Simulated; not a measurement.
# CoClNdO2H4, a composed functional: a self-consistent calculation at fixed positions

Program: an electronic-structure code (development build), plane waves with its own PAW datasets. The cell is a crystal's, with a point defect. It was generated, and needn't be a real material.

## Input

Lengths are in Å, energies in eV and positions fractional. Keys for the starting density, mixing and convergence are left out.

```yaml
crystal:
  lattice:
    - [3.683529, 4.344152, 0.007119]
    - [3.682949, -4.34366, -0.004554]
    - [0.48053, -0.00482, -3.61717]
  atoms:
    - { symbol: Co, position: [0.009351, 0.995358, 0.983086] }
    - { symbol: Cl, position: [0.237659, 0.228719, 0.419788] }
    - { symbol: Nd, position: [0.780232, 0.771743, 0.570496] }
    - { symbol: O, position: [0.264467, 0.764562, 0.970553] }
    - { symbol: O, position: [0.746988, 0.224531, 0.966621] }
    - { symbol: H, position: [0.430066, 0.809751, 0.862978] }
    - { symbol: H, position: [0.245955, 0.607527, 0.15037] }
    - { symbol: H, position: [0.592559, 0.210821, 0.115781] }
    - { symbol: H, position: [0.759978, 0.393954, 0.885705] }
kpoints:
  mp_grid: { grid: [3, 3, 5], shift: [0.0, 0.0, 0.0] }
magnetization:
  spin_polarized: false
scf:
  occupations: { method: tetrahedron }
  lower_state_search: "off"
hamiltonian:
  pseudopotentials: { kind: paw }
  xc: { exchange: { b88: 0.24, rpbe: 0.76 }, correlation: vwn5 }
total_charge: 1
basis:
  ecutwfc: 420
```

## Result

- Free energy: -14902.7986 eV per cell, -1655.8665 eV per atom (its zero depends on the PAW datasets)
- Valence electrons: 53
- k-points at the start of the run: 23
- Spin: not polarised

Electrons near each atom are the smooth valence density's integral over a sphere (radii in Å: Co 1.39, Cl 1.28, Nd 1.40, O 0.95, H 0.66). The spheres may overlap, only waves up to 11 Å⁻¹ are summed, and the values aren't ionic charges.

| Atom | Electrons |
|---|---|
| Co 1 | 16.71 |
| Cl 2 | 6.23 |
| Nd 3 | 11.75 |
| O 4 | 5.92 |
| O 5 | 5.98 |
| H 6 | 1.05 |
| H 7 | 0.86 |
| H 8 | 1.01 |
| H 9 | 1.06 |

Long-wave Fourier components of the smooth valence density, as its integral over the cell times exp(-iG·r), in electrons:

| h k l | d, Å | Re | Im |
|---|---|---|---|
| 1 0 0 | 5.591 | 16.0 | 4.02 |
| 0 1 0 | 5.589 | 18.3 | 5.38 |
| 1 -1 0 | 4.344 | 16.8 | -1.33 |
| 1 1 0 | 3.651 | 12.4 | 1.46 |
| 0 0 1 | 3.617 | 13.9 | 4.67 |
| 0 1 1 | 3.189 | 7.27 | -0.65 |
| 1 0 1 | 3.184 | 5.00 | -1.76 |
| 1 0 -1 | 2.909 | 14.7 | -4.59 |
| 0 1 -1 | 2.904 | 16.4 | -4.02 |
| 2 0 0 | 2.796 | -5.81 | 1.21 |
| 0 2 0 | 2.794 | -5.80 | 1.36 |
| 1 -1 -1 | 2.783 | -5.43 | -0.80 |
| 1 -1 1 | 2.776 | -5.26 | 0.49 |
| 1 1 1 | 2.757 | 28.2 | 0.37 |

This state isn't known to be the ground state.
